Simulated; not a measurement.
# Re8Tb4, r2SCAN: a self-consistent calculation at fixed positions

Program: an electronic-structure code (development build), plane waves with its own PAW datasets. The cell is a known structure type with other elements put in, at an estimated volume. It was generated, and needn't be a real material.

## Input

Lengths are in Å, energies in eV and positions fractional. Keys for the starting density, mixing and convergence are left out.

```yaml
crystal:
  lattice:
    - [5.618746, 0.0, 0.0]
    - [-2.809373, 4.865977, 0.0]
    - [0.0, 0.0, 9.158844]
  atoms:
    - { symbol: Re, position: [0.0, 0.0, 0.0] }
    - { symbol: Re, position: [0.0, 0.0, 0.5] }
    - { symbol: Tb, position: [0.3333, 0.6667, 0.063] }
    - { symbol: Tb, position: [0.6666, 0.3333, 0.563] }
    - { symbol: Tb, position: [0.3333, 0.6667, 0.437] }
    - { symbol: Tb, position: [0.6667, 0.3334, 0.937] }
    - { symbol: Re, position: [0.833, 0.666, 0.25] }
    - { symbol: Re, position: [0.167, 0.833, 0.75] }
    - { symbol: Re, position: [0.334, 0.167, 0.25] }
    - { symbol: Re, position: [0.167, 0.334, 0.75] }
    - { symbol: Re, position: [0.833, 0.167, 0.25] }
    - { symbol: Re, position: [0.666, 0.833, 0.75] }
kpoints:
  mp_grid: { grid: [4, 4, 2], shift: [0.0, 0.0, 0.5] }
magnetization:
  spin_polarized: false
scf:
  occupations: { method: fermi_dirac }
  lower_state_search: standard
hamiltonian:
  pseudopotentials: { kind: paw }
  xc: r2scan
basis:
  ecutwfc: 500
```

## Result

- Free energy: -126851.4626 eV per cell, -10570.9552 eV per atom (its zero depends on the PAW datasets)
- Energy extrapolated to zero smearing: -126851.2128 eV per cell
- Valence electrons: 196
- k-points at the start of the run: 10
- Spin: not polarised

Electrons near each atom are the smooth valence density's integral over a sphere (radii in Å: Re 1.40, Tb 1.40). The spheres may overlap, only waves up to 11 Å⁻¹ are summed, and the values aren't ionic charges.

| Atom | Electrons |
|---|---|
| Re 1 | 13.50 |
| Re 2 | 13.50 |
| Tb 3 | 16.78 |
| Tb 4 | 16.78 |
| Tb 5 | 16.78 |
| Tb 6 | 16.78 |
| Re 7 | 13.51 |
| Re 8 | 13.51 |
| Re 9 | 13.51 |
| Re 10 | 13.51 |
| Re 11 | 13.51 |
| Re 12 | 13.51 |

Long-wave Fourier components of the smooth valence density, as its integral over the cell times exp(-iG·r), in electrons:

| h k l | d, Å | Re | Im |
|---|---|---|---|
| 0 1 0 | 4.866 | 4.59 | 0.00 |
| 1 0 0 | 4.866 | 4.59 | 0.00 |
| 1 -1 0 | 4.866 | 4.58 | -0.01 |
| 0 0 2 | 4.579 | -3.88 | 0.00 |
| 0 1 1 | 4.297 | 0.09 | 0.00 |
| 0 1 -1 | 4.297 | -0.10 | 0.01 |
| 1 0 1 | 4.297 | -0.09 | 0.00 |
| 1 0 -1 | 4.297 | 0.10 | 0.01 |
| 1 -1 1 | 4.297 | 0.10 | 0.01 |
| 1 -1 -1 | 4.297 | -0.10 | -0.01 |
| 0 1 2 | 3.335 | -8.20 | 0.00 |
| 0 1 -2 | 3.335 | -8.19 | 0.01 |
| 1 0 2 | 3.335 | -8.20 | 0.00 |
| 1 0 -2 | 3.335 | -8.19 | -0.01 |

This state isn't known to be the ground state.
